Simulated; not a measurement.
# Hf2Tl2H4O4, r2SCAN: a self-consistent calculation at fixed positions

Program: an electronic-structure code (development build), plane waves with its own PAW datasets. The cell is a known structure type with other elements put in, at an estimated volume. It was generated, and needn't be a real material.

## Input

Lengths are in Å, energies in eV and positions fractional. Keys for the starting density, mixing and convergence are left out.

```yaml
crystal:
  lattice:
    - [0.0, 5.875626, 0.0]
    - [5.175456, -2.937813, 0.0]
    - [2.268146, 0.0, -6.874738]
  atoms:
    - { symbol: Hf, position: [0.2503, 0.0, 0.0] }
    - { symbol: Hf, position: [0.7497, 0.0, 0.0] }
    - { symbol: Tl, position: [0.80832, 0.61664, 0.73192] }
    - { symbol: Tl, position: [0.19168, 0.38336, 0.26808] }
    - { symbol: H, position: [0.663, 0.692, 0.581] }
    - { symbol: H, position: [0.971, 0.308, 0.419] }
    - { symbol: H, position: [0.337, 0.308, 0.419] }
    - { symbol: H, position: [0.029, 0.692, 0.581] }
    - { symbol: O, position: [0.9156, 0.8312, 0.8565] }
    - { symbol: O, position: [0.0844, 0.1688, 0.1435] }
    - { symbol: O, position: [0.6438, 0.2876, 0.8444] }
    - { symbol: O, position: [0.3562, 0.7124, 0.1556] }
kpoints:
  mp_grid: { grid: [4, 4, 3], shift: [0.0, 0.5, 0.0] }
magnetization:
  spin_polarized: false
scf:
  occupations: { method: fermi_dirac, width: 0.0789 }
  lower_state_search: "off"
hamiltonian:
  pseudopotentials: { kind: paw }
  xc: r2scan
basis:
  ecutwfc: 500
```

## Result

- Free energy: -56698.1872 eV per cell, -4724.8489 eV per atom (its zero depends on the PAW datasets)
- Energy extrapolated to zero smearing: -56698.1540 eV per cell
- Valence electrons: 106
- k-points at the start of the run: 16
- Spin: not polarised

Electrons near each atom are the smooth valence density's integral over a sphere (radii in Å: Hf 1.40, Tl 1.40, H 0.66, O 0.95). The spheres may overlap, only waves up to 11 Å⁻¹ are summed, and the values aren't ionic charges.

| Atom | Electrons |
|---|---|
| Hf 1 | 24.12 |
| Hf 2 | 24.12 |
| Tl 3 | 13.89 |
| Tl 4 | 13.89 |
| H 5 | 0.79 |
| H 6 | 0.79 |
| H 7 | 0.79 |
| H 8 | 0.79 |
| O 9 | 6.10 |
| O 10 | 6.10 |
| O 11 | 6.09 |
| O 12 | 6.09 |

Long-wave Fourier components of the smooth valence density, as its integral over the cell times exp(-iG·r), in electrons:

| h k l | d, Å | Re | Im |
|---|---|---|---|
| 0 0 1 | 6.875 | 54.3 | 0.00 |
| 1 0 0 | 5.043 | 10.6 | 0.00 |
| 1 -1 0 | 5.043 | 10.6 | 0.00 |
| 0 1 0 | 4.915 | 30.1 | 0.00 |
| 0 1 1 | 4.767 | 34.3 | 0.00 |
| 1 0 1 | 4.419 | -28.5 | 0.00 |
| 1 -1 -1 | 4.419 | -28.5 | 0.00 |
| 1 0 -1 | 3.787 | 27.2 | 0.00 |
| 1 -1 1 | 3.787 | 27.2 | 0.00 |
| 0 1 -1 | 3.511 | 53.3 | 0.00 |
| 0 0 2 | 3.437 | 18.6 | 0.00 |
| 0 1 2 | 3.353 | 53.1 | 0.00 |
| 1 0 2 | 3.080 | -11.7 | 0.00 |
| 1 -1 -2 | 3.080 | -11.7 | 0.00 |

This state isn't known to be the ground state.
